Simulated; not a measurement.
# Pb4Pr2P2, a composed functional: a self-consistent calculation at fixed positions

Program: an electronic-structure code (development build), plane waves with its own PAW datasets. The cell is a known structure type with other elements put in, at an estimated volume. It was generated, and needn't be a real material.

## Input

Lengths are in Å, energies in eV and positions fractional. Keys for the starting density, mixing and convergence are left out.

```yaml
crystal:
  lattice:
    - [4.576695, 0.0, 0.0]
    - [0.0, 4.576695, 0.0]
    - [0.0, 0.0, 10.039302]
  atoms:
    - { symbol: Pb, position: [0.75, 0.25, 0.5] }
    - { symbol: Pb, position: [0.25, 0.75, 0.5] }
    - { symbol: Pb, position: [0.25, 0.25, 0.6564] }
    - { symbol: Pb, position: [0.75, 0.75, 0.3436] }
    - { symbol: Pr, position: [0.25, 0.25, 0.2622] }
    - { symbol: Pr, position: [0.75, 0.75, 0.7378] }
    - { symbol: P, position: [0.75, 0.25, 0.0] }
    - { symbol: P, position: [0.25, 0.75, 0.0] }
kpoints:
  mp_grid: { grid: [4, 4, 2], shift: [0.0, 0.0, 0.5] }
magnetization:
  spin_polarized: false
scf:
  occupations: { method: cold, width: 0.0685 }
  lower_state_search: "off"
hamiltonian:
  pseudopotentials: { kind: paw }
  xc: { exchange: { rpw86: 0.78, b88: 0.22 }, correlation: pbe }
basis:
  ecutwfc: 420
```

## Result

- Free energy: -63424.7443 eV per cell, -7928.0930 eV per atom (its zero depends on the PAW datasets)
- Energy extrapolated to zero smearing: -63424.7349 eV per cell
- Valence electrons: 92
- k-points at the start of the run: 6
- Spin: not polarised

Electrons near each atom are the smooth valence density's integral over a sphere (radii in Å: Pb 1.40, Pr 1.40, P 1.39). The spheres may overlap, only waves up to 11 Å⁻¹ are summed, and the values aren't ionic charges.

| Atom | Electrons |
|---|---|
| Pb 1 | 12.50 |
| Pb 2 | 12.50 |
| Pb 3 | 12.38 |
| Pb 4 | 12.38 |
| Pr 5 | 10.43 |
| Pr 6 | 10.43 |
| P 7 | 3.95 |
| P 8 | 3.95 |

Long-wave Fourier components of the smooth valence density, as its integral over the cell times exp(-iG·r), in electrons:

| h k l | d, Å | Re | Im |
|---|---|---|---|
| 0 0 1 | 10.039 | -33.2 | 0.00 |
| 0 0 2 | 5.020 | 2.26 | 0.00 |
| 0 1 1 | 4.164 | 0.38 | 0.00 |
| 0 1 -1 | 4.164 | -0.38 | 0.00 |
| 1 0 1 | 4.164 | 0.38 | 0.00 |
| 1 0 -1 | 4.164 | -0.38 | 0.00 |
| 0 1 2 | 3.382 | -13.3 | 0.00 |
| 0 1 -2 | 3.382 | 13.3 | 0.00 |
| 1 0 2 | 3.382 | -13.3 | 0.00 |
| 1 0 -2 | 3.382 | 13.3 | 0.00 |
| 0 0 3 | 3.346 | 7.04 | 0.00 |
| 1 1 0 | 3.236 | -8.25 | 0.00 |
| 1 -1 0 | 3.236 | 8.25 | 0.00 |
| 1 1 1 | 3.080 | -2.28 | 0.00 |

This state isn't known to be the ground state.
